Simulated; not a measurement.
# Sb2I6, r2SCAN with spin-orbit coupling: a self-consistent calculation at fixed positions

Program: an electronic-structure code (development build), plane waves with its own PAW datasets. The cell is a known structure type with other elements put in, at an estimated volume. It was generated, and needn't be a real material.

## Input

Lengths are in Å, energies in eV and positions fractional. Keys for the starting density, mixing and convergence are left out.

```yaml
crystal:
  lattice:
    - [3.680062, 6.374053, 0.0]
    - [-3.680062, 6.374053, 0.0]
    - [0.0, -4.249369, 7.296131]
  atoms:
    - { symbol: Sb, position: [0.1985, 0.1985, 0.5955] }
    - { symbol: Sb, position: [0.8015, 0.8015, 0.4045] }
    - { symbol: I, position: [0.4307, 0.067, 0.2466] }
    - { symbol: I, position: [0.7489, 0.4307, 0.2466] }
    - { symbol: I, position: [0.067, 0.7489, 0.2466] }
    - { symbol: I, position: [0.5693, 0.933, 0.7534] }
    - { symbol: I, position: [0.2511, 0.5693, 0.7534] }
    - { symbol: I, position: [0.933, 0.2511, 0.7534] }
kpoints:
  mp_grid: { grid: [3, 3, 3], shift: [0.0, 0.0, 0.0] }
magnetization:
  noncollinear: true
  spin_orbit: true
scf:
  occupations: { method: fermi_dirac }
hamiltonian:
  pseudopotentials: { kind: paw_fr }
  xc: r2scan
basis:
  ecutwfc: 500
```

## Result

- Free energy: -58074.5519 eV per cell, -7259.3190 eV per atom (its zero depends on the PAW datasets)
- Energy extrapolated to zero smearing: -58074.5519 eV per cell
- Valence electrons: 132
- k-points at the start of the run: 27 (the crystal's symmetry wasn't imposed)
- Spin: spinor wavefunctions, with every site's spin moment under 0.01 μB

Electrons near each atom are the smooth valence density's integral over a sphere (radii in Å: Sb 1.40, I 1.40). The spheres may overlap, only waves up to 11 Å⁻¹ are summed, and the values aren't ionic charges.

| Atom | Electrons |
|---|---|
| Sb 1 | 13.13 |
| Sb 2 | 13.13 |
| I 3 | 15.14 |
| I 4 | 15.14 |
| I 5 | 15.14 |
| I 6 | 15.14 |
| I 7 | 15.14 |
| I 8 | 15.14 |

Long-wave Fourier components of the smooth valence density, as its integral over the cell times exp(-iG·r), in electrons:

| h k l | d, Å | Re | Im |
|---|---|---|---|
| 0 0 1 | 7.296 | -20.0 | 0.00 |
| 1 0 0 | 6.120 | 8.05 | 0.00 |
| 0 1 0 | 6.120 | 8.05 | 0.00 |
| 1 1 -1 | 6.120 | 8.05 | 0.00 |
| 1 0 -1 | 5.508 | -24.4 | 0.00 |
| 0 1 -1 | 5.508 | -24.4 | 0.00 |
| 1 1 0 | 5.508 | -24.4 | 0.00 |
| 1 0 1 | 4.152 | 10.2 | 0.00 |
| 0 1 1 | 4.152 | 10.2 | 0.00 |
| 1 1 -2 | 4.152 | 10.2 | 0.00 |
| 1 -1 0 | 3.680 | -14.6 | 0.00 |
| 1 2 -1 | 3.680 | -14.6 | 0.00 |
| 2 1 -1 | 3.680 | -14.6 | 0.00 |
| 0 0 2 | 3.648 | -62.6 | 0.00 |

This state isn't known to be the ground state.
